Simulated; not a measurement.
# Rb2Zn8As3P3, a composed functional: a self-consistent calculation at fixed positions

Program: an electronic-structure code (development build), plane waves with its own PAW datasets. The cell is a stack of two films. It was generated, and needn't be a real material.

## Input

Lengths are in Å, energies in eV and positions fractional. Keys for the starting density, mixing and convergence are left out.

```yaml
crystal:
  lattice:
    - [10.110321, -0.050174, -0.086155]
    - [-0.02022, 4.096984, -0.037016]
    - [-0.07758, -0.082711, 9.186754]
  atoms:
    - { symbol: Rb, position: [0.229703, 0.278972, 0.122284] }
    - { symbol: Zn, position: [0.892468, 0.244811, 0.355847] }
    - { symbol: Zn, position: [0.889764, 0.757518, 0.118518] }
    - { symbol: Zn, position: [0.588395, 0.281168, 0.352265] }
    - { symbol: Zn, position: [0.576415, 0.748279, 0.121742] }
    - { symbol: As, position: [0.022859, 0.791277, 0.34774] }
    - { symbol: As, position: [0.45133, 0.758296, 0.351561] }
    - { symbol: As, position: [0.730748, 0.266416, 0.11992] }
    - { symbol: Rb, position: [0.534822, 0.504963, 0.843073] }
    - { symbol: Zn, position: [0.204691, 0.515166, 0.632958] }
    - { symbol: Zn, position: [0.191768, 0.03543, 0.842207] }
    - { symbol: Zn, position: [0.882505, 0.54202, 0.618035] }
    - { symbol: Zn, position: [0.88583, 0.015544, 0.849043] }
    - { symbol: P, position: [0.324746, 0.009478, 0.625194] }
    - { symbol: P, position: [0.764346, 0.040118, 0.630526] }
    - { symbol: P, position: [0.040679, 0.533053, 0.841052] }
kpoints:
  mp_grid: { grid: [2, 5, 2], shift: [0.0, 0.5, 0.5] }
magnetization:
  spin_polarized: false
scf:
  occupations: { method: fermi_dirac }
  lower_state_search: "off"
hamiltonian:
  pseudopotentials: { kind: paw }
  xc: { exchange: { pbe: 0.81, rpbe: 0.19 }, correlation: vwn5 }
basis:
  ecutwfc: 420
```

## Result

- Free energy: -50452.0536 eV per cell, -3153.2534 eV per atom (its zero depends on the PAW datasets)
- Energy extrapolated to zero smearing: -50452.0040 eV per cell
- Valence electrons: 174
- k-points at the start of the run: 10
- Spin: not polarised

Electrons near each atom are the smooth valence density's integral over a sphere (radii in Å: Rb 1.40, Zn 1.40, As 1.40, P 1.39). The spheres may overlap, only waves up to 11 Å⁻¹ are summed, and the values aren't ionic charges.

| Atom | Electrons |
|---|---|
| Rb 1 | 7.49 |
| Zn 2 | 11.33 |
| Zn 3 | 11.22 |
| Zn 4 | 11.22 |
| Zn 5 | 11.30 |
| As 6 | 14.15 |
| As 7 | 14.06 |
| As 8 | 14.22 |
| Rb 9 | 7.49 |
| Zn 10 | 11.26 |
| Zn 11 | 11.28 |
| Zn 12 | 11.31 |
| Zn 13 | 11.24 |
| P 14 | 4.44 |
| P 15 | 4.51 |
| P 16 | 4.58 |

Long-wave Fourier components of the smooth valence density, as its integral over the cell times exp(-iG·r), in electrons:

| h k l | d, Å | Re | Im |
|---|---|---|---|
| 1 0 0 | 10.109 | 17.0 | 20.3 |
| 0 0 1 | 9.185 | -0.51 | -20.3 |
| 1 0 -1 | 6.856 | -25.1 | -6.00 |
| 1 0 1 | 6.741 | 19.4 | 25.4 |
| 2 0 0 | 5.054 | 8.14 | 8.59 |
| 0 0 2 | 4.592 | -22.4 | 5.15 |
| 2 0 -1 | 4.460 | -11.8 | 12.7 |
| 2 0 1 | 4.396 | -17.3 | -34.5 |
| 1 0 -2 | 4.208 | -13.0 | 2.30 |
| 1 0 2 | 4.154 | 8.36 | 3.42 |
| 0 1 0 | 4.096 | -2.28 | 6.52 |
| 1 -1 0 | 3.810 | -3.00 | -2.39 |
| 1 1 0 | 3.783 | 17.4 | 0.10 |
| 0 1 -1 | 3.767 | 7.51 | -2.59 |

This state isn't known to be the ground state.
